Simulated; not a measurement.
# Zn6As4, r2SCAN: a self-consistent calculation at fixed positions

Program: an electronic-structure code (development build), plane waves with its own PAW datasets. The cell is a known structure type with other elements put in, at an estimated volume. It was generated, and needn't be a real material.

## Input

Lengths are in Å, energies in eV and positions fractional. Keys for the starting density, mixing and convergence are left out.

```yaml
crystal:
  lattice:
    - [5.946174, 0.0, 0.0]
    - [0.0, 5.946174, 0.0]
    - [0.0, 0.0, 5.946174]
  atoms:
    - { symbol: Zn, position: [0.0, 0.5, 0.5] }
    - { symbol: Zn, position: [0.0, 0.5, 0.0] }
    - { symbol: Zn, position: [0.5, 0.0, 0.5] }
    - { symbol: Zn, position: [0.0, 0.0, 0.5] }
    - { symbol: Zn, position: [0.5, 0.0, 0.0] }
    - { symbol: Zn, position: [0.5, 0.5, 0.0] }
    - { symbol: As, position: [0.25, 0.25, 0.25] }
    - { symbol: As, position: [0.25, 0.75, 0.75] }
    - { symbol: As, position: [0.75, 0.75, 0.25] }
    - { symbol: As, position: [0.75, 0.25, 0.75] }
kpoints:
  mp_grid: { grid: [3, 3, 3], shift: [0.5, 0.5, 0.5] }
magnetization:
  spin_polarized: false
scf:
  occupations: { method: fermi_dirac, width: 0.1112 }
  lower_state_search: "off"
hamiltonian:
  pseudopotentials: { kind: paw }
  xc: r2scan
basis:
  ecutwfc: 500
```

## Result

- Free energy: -39412.6349 eV per cell, -3941.2635 eV per atom (its zero depends on the PAW datasets)
- Energy extrapolated to zero smearing: -39412.5889 eV per cell
- Valence electrons: 132
- k-points at the start of the run: 4
- Spin: not polarised

Electrons near each atom are the smooth valence density's integral over a sphere (radii in Å: Zn 1.40, As 1.40). The spheres may overlap, only waves up to 11 Å⁻¹ are summed, and the values aren't ionic charges.

| Atom | Electrons |
|---|---|
| Zn 1 | 11.24 |
| Zn 2 | 11.24 |
| Zn 3 | 11.24 |
| Zn 4 | 11.24 |
| Zn 5 | 11.24 |
| Zn 6 | 11.24 |
| As 7 | 14.26 |
| As 8 | 14.26 |
| As 9 | 14.26 |
| As 10 | 14.26 |

Long-wave Fourier components of the smooth valence density, as the integral over the cell of the density times exp(-iG·r), in electrons:

| h k l | d, Å | Re | Im |
|---|---|---|---|
| 0 1 1 | 4.205 | -19.3 | 0.00 |
| 0 1 -1 | 4.205 | -19.3 | 0.00 |
| 1 0 1 | 4.205 | -19.3 | 0.00 |
| 1 0 -1 | 4.205 | -19.3 | 0.00 |
| 1 1 0 | 4.205 | -19.3 | 0.00 |
| 1 -1 0 | 4.205 | -19.3 | 0.00 |
| 1 1 1 | 3.433 | 0.00 | 43.8 |
| 1 1 -1 | 3.433 | 0.00 | -43.8 |
| 1 -1 1 | 3.433 | 0.00 | -43.8 |
| 1 -1 -1 | 3.433 | 0.00 | 43.8 |
| 0 0 2 | 2.973 | 10.2 | 0.00 |
| 0 2 0 | 2.973 | 10.2 | 0.00 |
| 2 0 0 | 2.973 | 10.2 | 0.00 |
| 1 1 2 | 2.428 | -14.8 | 0.00 |

This state isn't known to be the ground state.
